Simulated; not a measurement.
# Na4HgAs2, PBE: a self-consistent calculation at fixed positions

Program: an electronic-structure code (development build), plane waves with its own PAW datasets. The cell is a known structure type with other elements put in, then strained and with its atoms displaced. It was generated, and needn't be a real material.

## Input

Lengths are in Å, energies in eV and positions fractional. Keys for the starting density, mixing and convergence are left out.

```yaml
crystal:
  lattice:
    - [5.121985, -0.03842, 0.039911]
    - [-2.594265, 4.401809, -0.04503]
    - [0.089782, -2.97077, 8.618563]
  atoms:
    - { symbol: Na, position: [0.211217, 0.419858, 0.624066] }
    - { symbol: Na, position: [0.787239, 0.578269, 0.378411] }
    - { symbol: Hg, position: [0.021283, 0.003695, 0.998328] }
    - { symbol: As, position: [0.071516, 0.169789, 0.278022] }
    - { symbol: As, position: [0.921138, 0.811264, 0.719425] }
    - { symbol: Na, position: [0.398553, 0.798913, 0.202928] }
    - { symbol: Na, position: [0.59851, 0.212743, 0.795443] }
kpoints:
  mp_grid: { grid: [4, 4, 2], shift: [0.5, 0.0, 0.5] }
magnetization:
  spin_polarized: false
scf:
  occupations: { method: fermi_dirac }
  lower_state_search: "off"
hamiltonian:
  pseudopotentials: { kind: paw }
  xc: pbe
basis:
  ecutwfc: 420
```

## Result

- Free energy: -29474.1035 eV per cell, -4210.5862 eV per atom (its zero depends on the PAW datasets)
- Energy extrapolated to zero smearing: -29474.1030 eV per cell
- Valence electrons: 86
- k-points at the start of the run: 16
- Spin: not polarised

Electrons near each atom are the smooth valence density's integral over a sphere (radii in Å: Na 1.40, Hg 1.40, As 1.40). The spheres may overlap, only waves up to 11 Å⁻¹ are summed, and the values aren't ionic charges.

| Atom | Electrons |
|---|---|
| Na 1 | 8.27 |
| Na 2 | 8.27 |
| Hg 3 | 18.76 |
| As 4 | 14.13 |
| As 5 | 14.15 |
| Na 6 | 8.27 |
| Na 7 | 8.28 |

Long-wave Fourier components of the smooth valence density, as its integral over the cell times exp(-iG·r), in electrons:

| h k l | d, Å | Re | Im |
|---|---|---|---|
| 0 0 1 | 8.601 | 6.15 | 0.27 |
| 1 -1 0 | 4.372 | 27.4 | -3.01 |
| 1 0 0 | 4.336 | 28.9 | -1.69 |
| 0 1 -1 | 4.328 | 27.3 | 1.08 |
| 0 0 2 | 4.300 | -19.7 | -0.18 |
| 1 -1 1 | 4.232 | 19.2 | -1.47 |
| 1 0 -1 | 4.149 | 14.4 | -2.24 |
| 0 1 0 | 4.135 | 16.7 | 0.05 |
| 1 0 1 | 3.644 | -3.69 | -2.36 |
| 0 1 -2 | 3.644 | -6.39 | -0.71 |
| 1 -1 -1 | 3.631 | -7.32 | -1.40 |
| 1 -1 2 | 3.403 | 20.1 | -0.24 |
| 1 0 -2 | 3.333 | 19.2 | -1.98 |
| 0 1 1 | 3.322 | 19.8 | -2.04 |

This state isn't known to be the ground state.
